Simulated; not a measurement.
# P2Co2Nb7, a composed functional: a self-consistent calculation at fixed positions

Program: an electronic-structure code (development build), plane waves with its own PAW datasets. The cell is a crystal's, with a point defect. It was generated, and needn't be a real material.

## Input

Lengths are in Å, energies in eV and positions fractional. Keys for the starting density, mixing and convergence are left out.

```yaml
crystal:
  lattice:
    - [5.826619, 0.101467, 0.038035]
    - [0.101467, 5.88421, 0.132161]
    - [0.031059, 0.107924, 5.279263]
  atoms:
    - { symbol: P, position: [0.480078, 0.498144, 0.235561] }
    - { symbol: P, position: [0.51487, 0.490155, 0.750568] }
    - { symbol: Co, position: [0.976807, 0.022159, 0.235912] }
    - { symbol: Co, position: [0.992334, 0.006313, 0.788569] }
    - { symbol: Nb, position: [0.177366, 0.65857, 0.986273] }
    - { symbol: Nb, position: [0.340282, 0.181196, 0.016258] }
    - { symbol: Nb, position: [0.845092, 0.335491, 0.024257] }
    - { symbol: Nb, position: [0.669197, 0.83555, 0.037841] }
    - { symbol: Nb, position: [0.157451, 0.337116, 0.504619] }
    - { symbol: Nb, position: [0.831581, 0.657012, 0.494347] }
    - { symbol: Nb, position: [0.658886, 0.148977, 0.491218] }
kpoints:
  mp_grid: { grid: [3, 3, 4], shift: [0.5, 0.5, 0.5] }
magnetization:
  spin_polarized: false
scf:
  occupations: { method: fermi_dirac }
  lower_state_search: "off"
hamiltonian:
  pseudopotentials: { kind: paw }
  xc: { exchange: rpbe, correlation: pbe }
basis:
  ecutwfc: 420
```

## Result

- Free energy: -43694.6058 eV per cell, -3972.2369 eV per atom (its zero depends on the PAW datasets)
- Energy extrapolated to zero smearing: -43694.4180 eV per cell
- Valence electrons: 135
- k-points at the start of the run: 18
- Spin: not polarised

Electrons near each atom are the smooth valence density's integral over a sphere (radii in Å: P 1.39, Co 1.39, Nb 1.40). The spheres may overlap, only waves up to 11 Å⁻¹ are summed, and the values aren't ionic charges.

| Atom | Electrons |
|---|---|
| P 1 | 5.35 |
| P 2 | 5.15 |
| Co 3 | 17.49 |
| Co 4 | 17.17 |
| Nb 5 | 11.56 |
| Nb 6 | 11.65 |
| Nb 7 | 11.74 |
| Nb 8 | 11.62 |
| Nb 9 | 11.51 |
| Nb 10 | 11.50 |
| Nb 11 | 11.45 |

Long-wave Fourier components of the smooth valence density, as its integral over the cell times exp(-iG·r), in electrons:

| h k l | d, Å | Re | Im |
|---|---|---|---|
| 0 1 0 | 5.878 | 16.9 | -12.7 |
| 1 0 0 | 5.824 | 28.6 | 11.8 |
| 0 0 1 | 5.275 | 15.2 | -5.24 |
| 1 1 0 | 4.210 | 10.2 | 9.10 |
| 1 -1 0 | 4.068 | 24.1 | 7.71 |
| 0 1 1 | 4.012 | 5.45 | 4.49 |
| 1 0 1 | 3.932 | 4.39 | -6.76 |
| 1 0 -1 | 3.888 | -4.56 | -8.84 |
| 0 1 -1 | 3.845 | 9.30 | 7.57 |
| 1 1 1 | 3.354 | 8.51 | -3.13 |
| 1 -1 -1 | 3.256 | -5.27 | 1.69 |
| 1 1 -1 | 3.230 | 9.61 | -6.92 |
| 1 -1 1 | 3.188 | 2.05 | 1.17 |
| 0 2 0 | 2.939 | 6.77 | -10.1 |

This state isn't known to be the ground state.
